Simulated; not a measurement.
# Na2Cr2S4, r2SCAN +U: a self-consistent calculation at fixed positions

Program: an electronic-structure code (development build), plane waves with its own PAW datasets. The cell matches entry 9012108 of the Crystallography Open Database, at 0.993 times its volume per atom.

## Input

Lengths are in Å, energies in eV and positions fractional. Keys for the starting density, mixing and convergence are left out.

```yaml
crystal:
  lattice:
    - [1.77389157, 1.02415912, 6.43990332]
    - [-3.54778314, 2.04831825, 12.87980663]
    - [0.0, -2.04831825, 6.43990332]
  atoms:
    - { symbol: Na, position: [0.5, 0.25, 0.5] }
    - { symbol: Na, position: [0.5, 0.75, 0.5] }
    - { symbol: Cr, position: [0.0, 0.0, 0.0] }
    - { symbol: Cr, position: [0.0, 0.5, 0.0] }
    - { symbol: S, position: [0.2667, 0.13335, 0.2667] }
    - { symbol: S, position: [0.2667, 0.63335, 0.2667] }
    - { symbol: S, position: [0.7333, 0.36665, 0.7333] }
    - { symbol: S, position: [0.7333, 0.86665, 0.7333] }
kpoints:
  mp_grid: { grid: [6, 3, 6], shift: [0.5, 0.5, 0.5] }
magnetization:
  spin_polarized: true
scf:
  occupations: { method: fermi_dirac, width: 0.0102 }
hamiltonian:
  pseudopotentials: { kind: paw }
  xc: r2scan
  hubbard:
    projectors: all-electron-ortho-atomic
    sites: [{ species: Cr, l: d, u_eff: 4.67 }]
basis:
  ecutwfc: 500
```

## Result

- Free energy: -13370.9927 eV per cell, -1671.3741 eV per atom (its zero depends on the PAW datasets)
- Energy extrapolated to zero smearing: -13370.9927 eV per cell
- Valence electrons: 70
- k-points at the start of the run: 33
- Spin: collinear
- Total spin moment of the cell: about 6.0 μB

Electrons near each atom are the smooth valence density's integral over a sphere (radii in Å: Na 1.40, Cr 1.40, S 1.32). The spheres may overlap, only waves up to 11 Å⁻¹ are summed, and the values aren't ionic charges. The spin moments are the program's own, from other spheres that don't overlap.

| Atom | Electrons | Spin moment, μB |
|---|---|---|
| Na 1 | 8.33 | -0.01 |
| Na 2 | 8.33 | -0.01 |
| Cr 3 | 13.32 | 3.09 |
| Cr 4 | 13.32 | 3.09 |
| S 5 | 5.51 | -0.18 |
| S 6 | 5.51 | -0.18 |
| S 7 | 5.51 | -0.18 |
| S 8 | 5.51 | -0.18 |

Long-wave Fourier components of the smooth valence density, as its integral over the cell times exp(-iG·r), in electrons:

| h k l | d, Å | Re | Im |
|---|---|---|---|
| 1 2 1 | 6.440 | 15.0 | 0.00 |
| 2 4 2 | 3.220 | 23.3 | 0.00 |
| 0 0 1 | 3.034 | 4.26 | 0.00 |
| 1 0 0 | 3.034 | 4.26 | 0.00 |
| 0 2 0 | 3.034 | 4.26 | 0.00 |
| 1 2 0 | 2.928 | 21.4 | 0.00 |
| 0 2 1 | 2.928 | 21.4 | 0.00 |
| 1 0 1 | 2.928 | 21.4 | 0.00 |
| 1 2 2 | 2.592 | 36.5 | 0.00 |
| 2 2 1 | 2.592 | 36.5 | 0.00 |
| 1 4 1 | 2.592 | 36.5 | 0.00 |
| 2 4 1 | 2.405 | 0.55 | 0.00 |
| 1 4 2 | 2.405 | 0.55 | 0.00 |
| 2 2 2 | 2.405 | 0.55 | 0.00 |

This state isn't known to be the ground state.
